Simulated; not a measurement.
# Os8As16, a composed functional: a self-consistent calculation at fixed positions

Program: an electronic-structure code (development build), plane waves with its own PAW datasets. The cell is strained, with displaced atoms. It was generated, and needn't be a real material.

## Input

Lengths are in Å, energies in eV and positions fractional. Keys for the starting density, mixing and convergence are left out.

```yaml
crystal:
  lattice:
    - [5.293958, 0.070141, -5.895557]
    - [0.048749, 5.958074, -0.028275]
    - [5.183891, 0.015096, 5.796705]
  atoms:
    - { symbol: Os, position: [0.998078, 0.985226, 0.014023] }
    - { symbol: Os, position: [0.510914, 0.993376, 0.51367] }
    - { symbol: Os, position: [0.272245, 0.004564, 0.741688] }
    - { symbol: Os, position: [0.74424, 0.004937, 0.248192] }
    - { symbol: Os, position: [0.120002, 0.51377, 0.386753] }
    - { symbol: Os, position: [0.635844, 0.50802, 0.874129] }
    - { symbol: Os, position: [0.380048, 0.504348, 0.114294] }
    - { symbol: Os, position: [0.874295, 0.483561, 0.62902] }
    - { symbol: As, position: [0.069587, 0.375501, 0.084596] }
    - { symbol: As, position: [0.585788, 0.37903, 0.591536] }
    - { symbol: As, position: [0.319824, 0.363925, 0.845096] }
    - { symbol: As, position: [0.834901, 0.374864, 0.336582] }
    - { symbol: As, position: [0.417478, 0.631965, 0.398129] }
    - { symbol: As, position: [0.170333, 0.639189, 0.651806] }
    - { symbol: As, position: [0.914259, 0.645336, 0.922166] }
    - { symbol: As, position: [0.662554, 0.651589, 0.175807] }
    - { symbol: As, position: [0.199331, 0.132844, 0.451109] }
    - { symbol: As, position: [0.704816, 0.161679, 0.970031] }
    - { symbol: As, position: [0.455012, 0.140296, 0.203827] }
    - { symbol: As, position: [0.953242, 0.127389, 0.715618] }
    - { symbol: As, position: [0.049068, 0.862073, 0.282106] }
    - { symbol: As, position: [0.551067, 0.860279, 0.800287] }
    - { symbol: As, position: [0.283049, 0.849218, 0.061951] }
    - { symbol: As, position: [0.802176, 0.866363, 0.533215] }
kpoints:
  mp_grid: { grid: [3, 3, 3], shift: [0.5, 0.5, 0.0] }
magnetization:
  spin_polarized: false
scf:
  occupations: { method: methfessel_paxton, width: 0.0331 }
  lower_state_search: "off"
hamiltonian:
  pseudopotentials: { kind: paw }
  xc: { exchange: r2scan, correlation: pbesol }
basis:
  ecutwfc: 500
```

## Result

- Free energy: -169206.4621 eV per cell, -7050.2693 eV per atom (its zero depends on the PAW datasets)
- Energy extrapolated to zero smearing: -169206.4621 eV per cell
- Valence electrons: 368
- k-points at the start of the run: 14
- Spin: not polarised

Electrons near each atom are the smooth valence density's integral over a sphere (radii in Å: Os 1.40, As 1.40). The spheres may overlap, only waves up to 11 Å⁻¹ are summed, and the values aren't ionic charges.

| Atom | Electrons |
|---|---|
| Os 1 | 15.65 |
| Os 2 | 15.34 |
| Os 3 | 15.37 |
| Os 4 | 15.58 |
| Os 5 | 15.66 |
| Os 6 | 15.67 |
| Os 7 | 15.73 |
| Os 8 | 15.52 |
| As 9 | 14.56 |
| As 10 | 14.74 |
| As 11 | 14.74 |
| As 12 | 14.73 |
| As 13 | 14.70 |
| As 14 | 14.81 |
| As 15 | 14.92 |
| As 16 | 14.78 |
| As 17 | 14.63 |
| As 18 | 14.81 |
| As 19 | 14.64 |
| As 20 | 14.65 |
| As 21 | 15.06 |
| As 22 | 14.90 |
| As 23 | 14.83 |
| As 24 | 14.73 |

Long-wave Fourier components of the smooth valence density, as the integral over the cell of the density times exp(-iG·r), in electrons:

| h k l | d, Å | Re | Im |
|---|---|---|---|
| 1 0 0 | 7.875 | 1.26 | 3.31 |
| 0 0 1 | 7.730 | 1.94 | -5.00 |
| 0 1 0 | 5.957 | -3.00 | 5.35 |
| 1 0 -1 | 5.845 | 0.71 | 3.09 |
| 1 0 1 | 5.238 | -4.74 | -1.00 |
| 1 1 0 | 4.794 | 2.12 | -0.31 |
| 0 1 1 | 4.732 | 3.77 | -2.00 |
| 1 -1 0 | 4.710 | -3.25 | -0.73 |
| 0 1 -1 | 4.705 | -5.95 | 1.35 |
| 1 1 -1 | 4.192 | -0.66 | 7.33 |
| 1 -1 -1 | 4.153 | 2.03 | -1.57 |
| 1 1 1 | 3.966 | 30.5 | -1.64 |
| 2 0 0 | 3.938 | -0.82 | -1.21 |
| 1 -1 1 | 3.902 | 29.2 | -1.29 |

This state isn't known to be the ground state.
